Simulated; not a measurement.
# Lu4Cd2Sn2, a composed functional: a self-consistent calculation at fixed positions

Program: an electronic-structure code (development build), plane waves with its own PAW datasets. The cell is a known structure type with other elements put in, at an estimated volume. It was generated, and needn't be a real material.

## Input

Lengths are in Å, energies in eV and positions fractional. Keys for the starting density, mixing and convergence are left out.

```yaml
crystal:
  lattice:
    - [5.064151, 0.0, 0.0]
    - [-2.532076, 4.385687, 0.0]
    - [0.0, 0.0, 10.261249]
  atoms:
    - { symbol: Lu, position: [0.3333, 0.6667, 0.4184] }
    - { symbol: Lu, position: [0.6666, 0.3333, 0.9184] }
    - { symbol: Lu, position: [0.3333, 0.6667, 0.0816] }
    - { symbol: Lu, position: [0.6667, 0.3334, 0.5816] }
    - { symbol: Cd, position: [0.0, 0.0, 0.25] }
    - { symbol: Cd, position: [0.0, 0.0, 0.75] }
    - { symbol: Sn, position: [0.3333, 0.6667, 0.75] }
    - { symbol: Sn, position: [0.6666, 0.3333, 0.25] }
kpoints:
  mp_grid: { grid: [4, 4, 2], shift: [0.0, 0.0, 0.0] }
magnetization:
  spin_polarized: false
scf:
  occupations: { method: fermi_dirac }
  lower_state_search: "off"
hamiltonian:
  pseudopotentials: { kind: paw }
  xc: { exchange: r2scan, correlation: pbe }
basis:
  ecutwfc: 500
```

## Result

- Free energy: -87577.8264 eV per cell, -10947.2283 eV per atom (its zero depends on the PAW datasets)
- Energy extrapolated to zero smearing: -87577.7323 eV per cell
- Valence electrons: 168
- k-points at the start of the run: 20
- Spin: not polarised

Electrons near each atom are the smooth valence density's integral over a sphere (radii in Å: Lu 1.40, Cd 1.40, Sn 1.40). The spheres may overlap, only waves up to 11 Å⁻¹ are summed, and the values aren't ionic charges.

| Atom | Electrons |
|---|---|
| Lu 1 | 22.74 |
| Lu 2 | 22.73 |
| Lu 3 | 22.73 |
| Lu 4 | 22.74 |
| Cd 5 | 18.72 |
| Cd 6 | 18.72 |
| Sn 7 | 12.25 |
| Sn 8 | 12.25 |

Long-wave Fourier components of the smooth valence density, as its integral over the cell times exp(-iG·r), in electrons:

| h k l | d, Å | Re | Im |
|---|---|---|---|
| 0 0 2 | 5.131 | -12.7 | 0.00 |
| 0 1 0 | 4.386 | -18.5 | 0.01 |
| 1 -1 0 | 4.386 | -18.5 | -0.02 |
| 1 0 0 | 4.386 | -18.5 | -0.01 |
| 0 1 1 | 4.033 | 16.0 | -0.01 |
| 0 1 -1 | 4.033 | -16.0 | 0.00 |
| 1 -1 1 | 4.033 | 16.0 | 0.01 |
| 1 -1 -1 | 4.033 | -16.0 | -0.01 |
| 1 0 1 | 4.033 | -16.0 | -0.01 |
| 1 0 -1 | 4.033 | 16.0 | -0.01 |
| 0 1 2 | 3.334 | -38.5 | 0.01 |
| 0 1 -2 | 3.334 | -38.5 | -0.01 |
| 1 -1 2 | 3.334 | -38.5 | 0.00 |
| 1 -1 -2 | 3.334 | -38.5 | 0.00 |

This state isn't known to be the ground state.
